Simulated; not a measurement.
# Ag4Nb2, a composed functional: a self-consistent calculation at fixed positions

Program: an electronic-structure code (development build), plane waves with its own PAW datasets. The cell is a known structure type with other elements put in, at an estimated volume. It was generated, and needn't be a real material.

## Input

Lengths are in Å, energies in eV and positions fractional. Keys for the starting density, mixing and convergence are left out.

```yaml
crystal:
  lattice:
    - [0.0, 3.7424211, 3.7424211]
    - [3.7424211, 0.0, 3.7424211]
    - [3.7424211, 3.7424211, 0.0]
  atoms:
    - { symbol: Ag, position: [0.625, 0.625, 0.625] }
    - { symbol: Ag, position: [0.125, 0.625, 0.625] }
    - { symbol: Ag, position: [0.625, 0.625, 0.125] }
    - { symbol: Ag, position: [0.625, 0.125, 0.625] }
    - { symbol: Nb, position: [0.0, 0.0, 0.0] }
    - { symbol: Nb, position: [0.25, 0.25, 0.25] }
kpoints:
  mp_grid: { grid: [4, 4, 4], shift: [0.0, 0.0, 0.0] }
magnetization:
  spin_polarized: false
scf:
  occupations: { method: fermi_dirac }
  lower_state_search: "off"
hamiltonian:
  pseudopotentials: { kind: paw }
  xc: { exchange: { b88: 0.84, slater: 0.16 }, correlation: pbe }
basis:
  ecutwfc: 420
```

## Result

- Free energy: -39381.6047 eV per cell, -6563.6008 eV per atom (its zero depends on the PAW datasets)
- Energy extrapolated to zero smearing: -39381.4482 eV per cell
- Valence electrons: 102
- k-points at the start of the run: 8
- Spin: not polarised

Electrons near each atom are the smooth valence density's integral over a sphere (radii in Å: Ag 1.40, Nb 1.40). The spheres may overlap, only waves up to 11 Å⁻¹ are summed, and the values aren't ionic charges.

| Atom | Electrons |
|---|---|
| Ag 1 | 18.37 |
| Ag 2 | 18.37 |
| Ag 3 | 18.37 |
| Ag 4 | 18.37 |
| Nb 5 | 11.04 |
| Nb 6 | 11.04 |

Long-wave Fourier components of the smooth valence density, as its integral over the cell times exp(-iG·r), in electrons:

| h k l | d, Å | Re | Im |
|---|---|---|---|
| 0 0 1 | 4.321 | -12.5 | 12.5 |
| 0 1 0 | 4.321 | -12.5 | 12.5 |
| 1 0 0 | 4.321 | -12.5 | 12.5 |
| 1 1 1 | 4.321 | -12.5 | -12.5 |
| 0 1 -1 | 2.646 | 11.5 | 0.00 |
| 1 0 -1 | 2.646 | 11.5 | 0.00 |
| 1 1 2 | 2.646 | 11.5 | 0.00 |
| 1 2 1 | 2.646 | 11.5 | 0.00 |
| 1 -1 0 | 2.646 | 11.5 | 0.00 |
| 2 1 1 | 2.646 | 11.5 | 0.00 |
| 0 1 2 | 2.257 | 18.2 | 18.2 |
| 0 2 1 | 2.257 | 18.2 | 18.2 |
| 1 0 2 | 2.257 | 18.2 | 18.2 |
| 1 1 -1 | 2.257 | 18.2 | -18.2 |

This state isn't known to be the ground state.
